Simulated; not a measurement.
# Te4La2, a composed functional: a self-consistent calculation at fixed positions

Program: an electronic-structure code (development build), plane waves with its own PAW datasets. The cell is strained, with displaced atoms. It was generated, and needn't be a real material.

## Input

Lengths are in Å, energies in eV and positions fractional. Keys for the starting density, mixing and convergence are left out.

```yaml
crystal:
  lattice:
    - [4.427728, 0.014404, 0.070643]
    - [0.014404, 4.453138, -0.07059]
    - [0.142279, -0.142172, 8.795234]
  atoms:
    - { symbol: Te, position: [0.941312, 0.000466, 0.973903] }
    - { symbol: Te, position: [0.51487, 0.524748, 0.033981] }
    - { symbol: Te, position: [0.568156, 0.013324, 0.638212] }
    - { symbol: Te, position: [0.968111, 0.464202, 0.415736] }
    - { symbol: La, position: [0.522122, 0.96188, 0.270639] }
    - { symbol: La, position: [0.987881, 0.425816, 0.721077] }
kpoints:
  mp_grid: { grid: [4, 4, 2], shift: [0.5, 0.0, 0.5] }
magnetization:
  spin_polarized: false
scf:
  occupations: { method: fermi_dirac }
  lower_state_search: "off"
hamiltonian:
  pseudopotentials: { kind: paw }
  xc:
    exchange: { pbe: { weight: 1.0, kappa: 0.677, mu: 0.2771 } }
    correlation: pbe
basis:
  ecutwfc: 420
```

## Result

- Free energy: -40708.6125 eV per cell, -6784.7687 eV per atom (its zero depends on the PAW datasets)
- Energy extrapolated to zero smearing: -40708.5766 eV per cell
- Valence electrons: 86
- k-points at the start of the run: 16
- Spin: not polarised

Electrons near each atom are the smooth valence density's integral over a sphere (radii in Å: Te 1.40, La 1.40). The spheres may overlap, only waves up to 11 Å⁻¹ are summed, and the values aren't ionic charges.

| Atom | Electrons |
|---|---|
| Te 1 | 14.22 |
| Te 2 | 14.26 |
| Te 3 | 14.36 |
| Te 4 | 14.34 |
| La 5 | 8.29 |
| La 6 | 8.48 |

Long-wave Fourier components of the smooth valence density, as its integral over the cell times exp(-iG·r), in electrons:

| h k l | d, Å | Re | Im |
|---|---|---|---|
| 0 0 1 | 8.789 | 3.73 | 3.07 |
| 0 1 0 | 4.451 | 0.88 | -3.38 |
| 1 0 0 | 4.426 | 0.18 | 14.5 |
| 0 0 2 | 4.394 | 14.1 | -3.23 |
| 0 1 -1 | 4.024 | -1.13 | -3.02 |
| 1 0 1 | 4.005 | -6.57 | 1.86 |
| 0 1 1 | 3.921 | 6.56 | 12.8 |
| 1 0 -1 | 3.903 | -1.33 | -2.03 |
| 0 1 -2 | 3.179 | -7.12 | 9.81 |
| 1 0 2 | 3.170 | 7.69 | 25.2 |
| 1 1 0 | 3.150 | -6.90 | -0.89 |
| 1 -1 0 | 3.127 | -8.23 | 11.0 |
| 0 1 2 | 3.078 | -5.34 | -7.09 |
| 1 0 -2 | 3.069 | 4.39 | -17.8 |

This state isn't known to be the ground state.
